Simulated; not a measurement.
# In5CoHo, PBE: a self-consistent calculation at fixed positions

Program: an electronic-structure code (development build), plane waves with its own PAW datasets. The cell is strained, with displaced atoms. It was generated, and needn't be a real material.

## Input

Lengths are in Å, energies in eV and positions fractional. Keys for the starting density, mixing and convergence are left out.

```yaml
crystal:
  lattice:
    - [4.635885, -0.00654, -0.052917]
    - [-0.00654, 4.625065, 0.004941]
    - [-0.086247, 0.008053, 7.454381]
  atoms:
    - { symbol: In, position: [0.045375, 0.578749, 0.315707] }
    - { symbol: In, position: [0.575469, 0.030919, 0.327338] }
    - { symbol: In, position: [0.985543, 0.509372, 0.66777] }
    - { symbol: In, position: [0.485116, 0.009739, 0.678272] }
    - { symbol: Co, position: [0.033129, 0.04376, 0.514183] }
    - { symbol: In, position: [0.531755, 0.510044, 0.017613] }
    - { symbol: Ho, position: [0.010563, 0.935884, 0.977551] }
kpoints:
  mp_grid: { grid: [4, 4, 3], shift: [0.5, 0.5, 0.0] }
magnetization:
  spin_polarized: false
scf:
  occupations: { method: fermi_dirac }
  lower_state_search: "off"
hamiltonian:
  pseudopotentials: { kind: paw }
  xc: pbe
basis:
  ecutwfc: 420
```

## Result

- Free energy: -44432.8495 eV per cell, -6347.5499 eV per atom (its zero depends on the PAW datasets)
- Energy extrapolated to zero smearing: -44432.4730 eV per cell
- Valence electrons: 103
- k-points at the start of the run: 24
- Spin: not polarised

Electrons near each atom are the smooth valence density's integral over a sphere (radii in Å: In 1.40, Co 1.39, Ho 1.40). The spheres may overlap, only waves up to 11 Å⁻¹ are summed, and the values aren't ionic charges.

| Atom | Electrons |
|---|---|
| In 1 | 11.58 |
| In 2 | 11.55 |
| In 3 | 11.63 |
| In 4 | 11.62 |
| Co 5 | 16.86 |
| In 6 | 11.48 |
| Ho 7 | 18.98 |

Long-wave Fourier components of the smooth valence density, as its integral over the cell times exp(-iG·r), in electrons:

| h k l | d, Å | Re | Im |
|---|---|---|---|
| 0 0 1 | 7.453 | -6.41 | 2.51 |
| 1 0 0 | 4.635 | 22.5 | -0.49 |
| 0 1 0 | 4.625 | 21.0 | 6.08 |
| 1 0 -1 | 3.977 | -9.55 | -0.58 |
| 0 1 1 | 3.933 | -6.85 | 13.7 |
| 0 1 -1 | 3.926 | -10.8 | 5.68 |
| 1 0 1 | 3.896 | -5.49 | 6.10 |
| 0 0 2 | 3.726 | 16.1 | -0.86 |
| 1 -1 0 | 3.279 | 2.11 | -8.65 |
| 1 1 0 | 3.269 | 4.58 | 6.76 |
| 1 -1 -1 | 3.021 | 17.1 | -9.26 |
| 1 1 -1 | 3.010 | 11.6 | 5.49 |
| 1 -1 1 | 2.982 | 23.0 | -5.22 |
| 1 1 1 | 2.978 | 29.6 | 3.09 |

This state isn't known to be the ground state.
